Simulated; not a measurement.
# GeCa4, PBE: a self-consistent calculation at fixed positions

Program: an electronic-structure code (development build), plane waves with its own PAW datasets. The cell is a crystal's, with a point defect. It was generated, and needn't be a real material.

## Input

Lengths are in Å, energies in eV and positions fractional. Keys for the starting density, mixing and convergence are left out.

```yaml
crystal:
  lattice:
    - [2.885604, 4.796667, -0.043218]
    - [-2.748883, 4.717731, 0.121968]
    - [-0.215099, 0.059204, 7.309939]
  atoms:
    - { symbol: Ge, position: [0.698028, 0.620905, 0.785584] }
    - { symbol: Ca, position: [0.977942, 0.026478, 0.020195] }
    - { symbol: Ca, position: [0.031603, 0.931821, 0.548375] }
    - { symbol: Ca, position: [0.365599, 0.392817, 0.769774] }
    - { symbol: Ca, position: [0.660643, 0.652748, 0.283885] }
kpoints:
  mp_grid: { grid: [4, 4, 3], shift: [0.0, 0.5, 0.5] }
magnetization:
  spin_polarized: false
scf:
  occupations: { method: fermi_dirac, width: 0.0175 }
  lower_state_search: "off"
hamiltonian:
  pseudopotentials: { kind: paw }
  xc: pbe
basis:
  ecutwfc: 420
```

## Result

- Free energy: -11562.1177 eV per cell, -2312.4235 eV per atom (its zero depends on the PAW datasets)
- Energy extrapolated to zero smearing: -11562.1147 eV per cell
- Valence electrons: 54
- k-points at the start of the run: 24
- Spin: not polarised

Electrons near each atom are the smooth valence density's integral over a sphere (radii in Å: Ge 1.40, Ca 1.40). The spheres may overlap, only waves up to 11 Å⁻¹ are summed, and the values aren't ionic charges.

| Atom | Electrons |
|---|---|
| Ge 1 | 12.74 |
| Ca 2 | 8.36 |
| Ca 3 | 8.38 |
| Ca 4 | 8.48 |
| Ca 5 | 8.30 |

Long-wave Fourier components of the smooth valence density, as its integral over the cell times exp(-iG·r), in electrons:

| h k l | d, Å | Re | Im |
|---|---|---|---|
| 0 0 1 | 7.300 | 2.44 | 14.3 |
| 1 0 0 | 4.905 | 1.98 | 11.6 |
| 0 1 0 | 4.781 | -4.69 | 11.5 |
| 1 1 0 | 4.755 | 7.30 | -8.65 |
| 1 0 -1 | 4.153 | -1.10 | 6.20 |
| 0 1 1 | 4.112 | 0.13 | -12.4 |
| 1 1 1 | 4.017 | -3.33 | -2.27 |
| 1 0 1 | 3.994 | 0.44 | -0.57 |
| 1 1 -1 | 3.953 | 3.23 | -1.26 |
| 0 1 -1 | 3.896 | -1.80 | 4.66 |
| 0 0 2 | 3.650 | -10.5 | 3.72 |
| 1 0 -2 | 2.989 | 24.0 | -0.61 |
| 0 1 2 | 2.987 | 20.0 | -15.3 |
| 1 1 2 | 2.920 | 19.8 | 0.93 |

This state isn't known to be the ground state.
